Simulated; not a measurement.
# Ca2F3P, PBEsol with spin-orbit coupling: a self-consistent calculation at fixed positions

Program: an electronic-structure code (development build), plane waves with its own PAW datasets. The cell is a crystal's, with a point defect. It was generated, and needn't be a real material.

## Input

Lengths are in Å, energies in eV and positions fractional. Keys for the starting density, mixing and convergence are left out.

```yaml
crystal:
  lattice:
    - [-2.87508, 5.698548, 2.819101]
    - [2.840696, -0.009706, 2.804127]
    - [2.838167, 2.834406, -0.007177]
  atoms:
    - { symbol: Ca, position: [0.981259, 0.998158, 0.992226] }
    - { symbol: Ca, position: [0.51003, 0.49016, 0.00876] }
    - { symbol: F, position: [0.120983, 0.364417, 0.261635] }
    - { symbol: F, position: [0.619438, 0.90865, 0.244026] }
    - { symbol: F, position: [0.373486, 0.120251, 0.753957] }
    - { symbol: P, position: [0.87701, 0.613927, 0.761289] }
kpoints:
  mp_grid: { grid: [3, 5, 6], shift: [0.0, 0.5, 0.5] }
magnetization:
  noncollinear: true
  spin_orbit: true
scf:
  occupations: { method: fermi_dirac }
hamiltonian:
  pseudopotentials: { kind: paw_fr }
  xc: pbesol
basis:
  ecutwfc: 420
```

## Result

- Free energy: -6732.7026 eV per cell, -1122.1171 eV per atom (its zero depends on the PAW datasets)
- Energy extrapolated to zero smearing: -6732.5949 eV per cell
- Valence electrons: 46
- k-points at the start of the run: 45
- Spin: spinor wavefunctions, with every site's spin moment under 0.01 μB

Electrons near each atom are the smooth valence density's integral over a sphere (radii in Å: Ca 1.40, F 0.96, P 1.39). The spheres may overlap, only waves up to 11 Å⁻¹ are summed, and the values aren't ionic charges.

| Atom | Electrons |
|---|---|
| Ca 1 | 8.92 |
| Ca 2 | 8.58 |
| F 3 | 6.65 |
| F 4 | 6.68 |
| F 5 | 6.68 |
| P 6 | 4.58 |

Long-wave Fourier components of the smooth valence density, as its integral over the cell times exp(-iG·r), in electrons:

| h k l | d, Å | Re | Im |
|---|---|---|---|
| 1 0 0 | 6.572 | -1.83 | -0.47 |
| 1 0 1 | 3.422 | 2.08 | -0.20 |
| 0 1 1 | 3.419 | 1.76 | 2.31 |
| 0 1 0 | 3.396 | 3.60 | -4.05 |
| 2 0 0 | 3.286 | 12.5 | -2.82 |
| 1 -1 0 | 3.275 | 10.5 | 3.25 |
| 0 0 1 | 3.271 | 12.2 | -3.57 |
| 1 1 1 | 3.260 | 12.7 | 4.22 |
| 1 -1 -1 | 2.848 | -6.69 | -1.38 |
| 2 0 1 | 2.844 | -7.10 | 0.28 |
| 1 1 0 | 2.811 | -6.82 | 0.81 |
| 2 -1 0 | 2.616 | -1.57 | 3.83 |
| 1 0 -1 | 2.601 | -3.12 | 3.38 |
| 2 1 1 | 2.591 | -3.47 | 5.16 |

A later search on this cell and these settings reached a lower state, so the state above isn't the ground state.
